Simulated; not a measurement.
# La2O8Nb2Pt, r2SCAN: a self-consistent calculation at fixed positions

Program: an electronic-structure code (development build), plane waves with its own PAW datasets. The cell is a crystal's, with a point defect. It was generated, and needn't be a real material.

## Input

Lengths are in Å, energies in eV and positions fractional. Keys for the starting density, mixing and convergence are left out.

```yaml
crystal:
  lattice:
    - [-0.370415, -0.007795, 5.33634]
    - [5.708294, -0.010821, 0.009361]
    - [2.657736, 5.912135, 2.663407]
  atoms:
    - { symbol: La, position: [0.611001, 0.363534, 0.261989] }
    - { symbol: La, position: [0.388827, 0.62337, 0.733878] }
    - { symbol: O, position: [0.004798, 0.214261, 0.06615] }
    - { symbol: O, position: [0.414971, 0.73517, 0.066341] }
    - { symbol: O, position: [0.972506, 0.787646, 0.937179] }
    - { symbol: O, position: [0.577236, 0.261824, 0.935351] }
    - { symbol: O, position: [0.291824, 0.944034, 0.401766] }
    - { symbol: O, position: [0.809274, 0.665315, 0.402841] }
    - { symbol: O, position: [0.711071, 0.071265, 0.596706] }
    - { symbol: O, position: [0.197187, 0.349524, 0.585999] }
    - { symbol: Nb, position: [0.143986, 0.896285, 0.203336] }
    - { symbol: Nb, position: [0.835317, 0.095371, 0.790425] }
    - { symbol: Pt, position: [0.615467, 0.863963, 0.290665] }
kpoints:
  mp_grid: { grid: [4, 4, 3], shift: [0.0, 0.0, 0.0] }
magnetization:
  spin_polarized: false
scf:
  occupations: { method: fermi_dirac, width: 0.0101 }
  lower_state_search: "off"
hamiltonian:
  pseudopotentials: { kind: paw }
  xc: r2scan
basis:
  ecutwfc: 500
```

## Result

- Free energy: -38753.9402 eV per cell, -2981.0723 eV per atom (its zero depends on the PAW datasets)
- Energy extrapolated to zero smearing: -38753.9402 eV per cell
- Valence electrons: 114
- k-points at the start of the run: 26
- Spin: not polarised

Electrons near each atom are the smooth valence density's integral over a sphere (radii in Å: La 1.40, O 0.95, Nb 1.40, Pt 1.40). The spheres may overlap, only waves up to 11 Å⁻¹ are summed, and the values aren't ionic charges.

| Atom | Electrons |
|---|---|
| La 1 | 8.23 |
| La 2 | 8.23 |
| O 3 | 5.72 |
| O 4 | 5.76 |
| O 5 | 5.70 |
| O 6 | 5.75 |
| O 7 | 5.96 |
| O 8 | 6.05 |
| O 9 | 5.84 |
| O 10 | 5.69 |
| Nb 11 | 12.08 |
| Nb 12 | 12.10 |
| Pt 13 | 18.45 |

Long-wave Fourier components of the smooth valence density, as its integral over the cell times exp(-iG·r), in electrons:

| h k l | d, Å | Re | Im |
|---|---|---|---|
| 0 0 1 | 5.921 | 2.37 | -15.5 |
| 0 1 0 | 5.141 | 21.4 | 11.0 |
| 0 1 1 | 5.125 | 20.0 | -11.9 |
| 1 0 0 | 4.872 | -8.65 | 10.8 |
| 1 0 1 | 4.860 | 7.31 | 7.75 |
| 1 -1 0 | 4.033 | -0.62 | 13.7 |
| 1 1 1 | 3.769 | -0.01 | 12.6 |
| 1 -1 1 | 3.334 | -14.4 | -3.96 |
| 1 -1 -1 | 3.333 | 12.4 | -3.18 |
| 0 1 -1 | 3.251 | -16.3 | 5.81 |
| 0 1 2 | 3.238 | -17.9 | -3.82 |
| 1 1 0 | 3.187 | 9.42 | 0.94 |
| 1 0 -1 | 3.179 | 5.94 | -8.63 |
| 1 1 2 | 3.173 | -12.6 | -7.35 |

This state isn't known to be the ground state.
